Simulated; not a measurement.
# ZnWO6Ce2, LDA: a self-consistent calculation at fixed positions

Program: an electronic-structure code (development build), plane waves with its own PAW datasets. The cell is a known structure type with other elements put in, then strained and with its atoms displaced. It was generated, and needn't be a real material.

## Input

Lengths are in Å, energies in eV and positions fractional. Keys for the starting density, mixing and convergence are left out.

```yaml
crystal:
  lattice:
    - [0.131661, 3.898117, 3.788179]
    - [3.975278, 0.070009, 3.849831]
    - [4.029057, 4.013548, 0.01623]
  atoms:
    - { symbol: Zn, position: [0.533167, 0.504437, 0.478341] }
    - { symbol: W, position: [0.025445, 0.005612, 0.986965] }
    - { symbol: O, position: [0.726916, 0.28989, 0.259451] }
    - { symbol: O, position: [0.26225, 0.712725, 0.311702] }
    - { symbol: O, position: [0.287548, 0.71088, 0.726422] }
    - { symbol: O, position: [0.739352, 0.255551, 0.727728] }
    - { symbol: O, position: [0.269645, 0.277619, 0.718589] }
    - { symbol: O, position: [0.736082, 0.73816, 0.278147] }
    - { symbol: Ce, position: [0.251326, 0.268779, 0.249763] }
    - { symbol: Ce, position: [0.749677, 0.74756, 0.737161] }
kpoints:
  mp_grid: { grid: [4, 4, 4], shift: [0.0, 0.0, 0.0] }
magnetization:
  spin_polarized: false
scf:
  occupations: { method: methfessel_paxton, width: 0.1661 }
  lower_state_search: "off"
hamiltonian:
  pseudopotentials: { kind: paw }
  xc: lda
basis:
  ecutwfc: 420
```

## Result

- Free energy: -29506.1770 eV per cell, -2950.6177 eV per atom (its zero depends on the PAW datasets)
- Energy extrapolated to zero smearing: -29506.1894 eV per cell
- Valence electrons: 86
- k-points at the start of the run: 36
- Spin: not polarised

Electrons near each atom are the smooth valence density's integral over a sphere (radii in Å: Zn 1.40, W 1.40, O 0.95, Ce 1.40). The spheres may overlap, only waves up to 11 Å⁻¹ are summed, and the values aren't ionic charges.

| Atom | Electrons |
|---|---|
| Zn 1 | 15.14 |
| W 2 | 12.61 |
| O 3 | 5.74 |
| O 4 | 5.72 |
| O 5 | 5.69 |
| O 6 | 5.70 |
| O 7 | 5.72 |
| O 8 | 5.80 |
| Ce 9 | 9.23 |
| Ce 10 | 9.24 |

Long-wave Fourier components of the smooth valence density, as its integral over the cell times exp(-iG·r), in electrons:

| h k l | d, Å | Re | Im |
|---|---|---|---|
| 1 1 1 | 4.570 | -2.38 | -0.07 |
| 0 0 1 | 4.545 | -6.20 | -0.29 |
| 0 1 0 | 4.467 | -6.21 | -0.04 |
| 1 0 0 | 4.372 | -3.78 | 0.57 |
| 0 1 1 | 3.932 | 16.3 | 0.57 |
| 1 0 1 | 3.917 | 16.3 | -0.80 |
| 1 1 0 | 3.810 | 15.7 | -2.15 |
| 1 1 2 | 2.843 | 15.9 | 0.74 |
| 1 2 1 | 2.765 | 14.7 | -0.98 |
| 0 1 -1 | 2.748 | 15.0 | -4.47 |
| 2 1 1 | 2.714 | 13.4 | -3.81 |
| 1 -1 0 | 2.712 | 14.4 | -0.41 |
| 1 0 -1 | 2.709 | 13.5 | -2.67 |
| 1 2 2 | 2.406 | -1.78 | -0.10 |

This state isn't known to be the ground state.
